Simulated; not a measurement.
# Ba, LDA: a self-consistent calculation at fixed positions

Program: an electronic-structure code (development build), plane waves with its own PAW datasets. The system is an isolated atom, molecule or cluster in a periodic box.

## Input

Lengths are in Å, energies in eV and positions fractional. Keys for the starting density, mixing and convergence are left out.

```yaml
crystal:
  lattice:
    - [11.259213, 0.0, 0.0]
    - [0.0, 8.844799, 0.0]
    - [0.0, 0.0, 10.483711]
  atoms:
    - { symbol: Ba, position: [0.017338, 0.85958, 0.113738] }
kpoints:
  mp_grid: { grid: [1, 1, 1], shift: [0.0, 0.0, 0.0] }
magnetization:
  spin_polarized: false
scf:
  occupations: { method: gaussian, width: 0.0801 }
  lower_state_search: "off"
hamiltonian:
  pseudopotentials: { kind: paw }
  xc: lda
basis:
  ecutwfc: 420
```

## Result

- Free energy: -5777.4688 eV per cell, -5777.4688 eV per atom (its zero depends on the PAW datasets)
- Energy extrapolated to zero smearing: -5777.4688 eV per cell
- Valence electrons: 10
- k-points at the start of the run: 1
- Spin: not polarised

Electrons near each atom are the smooth valence density's integral over a sphere (radii in Å: Ba 1.40). The spheres may overlap, only waves up to 11 Å⁻¹ are summed, and the values aren't ionic charges.

| Atom | Electrons |
|---|---|
| Ba 1 | 7.19 |

Long-wave Fourier components of the smooth valence density, as its integral over the cell times exp(-iG·r), in electrons:

| h k l | d, Å | Re | Im |
|---|---|---|---|
| 1 0 0 | 11.259 | 8.88 | -0.97 |
| 0 0 1 | 10.484 | 6.63 | -5.75 |
| 0 1 0 | 8.845 | 5.27 | 6.40 |
| 1 0 1 | 7.673 | 5.40 | -5.83 |
| 1 0 -1 | 7.673 | 6.53 | 4.52 |
| 1 1 0 | 6.955 | 5.40 | 5.28 |
| 1 -1 0 | 6.955 | 4.14 | -6.32 |
| 0 1 1 | 6.760 | 7.34 | 1.24 |
| 0 1 -1 | 6.760 | -0.20 | 7.44 |
| 1 1 1 | 5.796 | 6.83 | 0.40 |
| 1 1 -1 | 5.796 | 0.57 | 6.82 |
| 1 -1 1 | 5.796 | -0.92 | -6.78 |
| 1 -1 -1 | 5.796 | 6.58 | -1.87 |
| 2 0 0 | 5.630 | 6.61 | -1.46 |

This state isn't known to be the ground state.
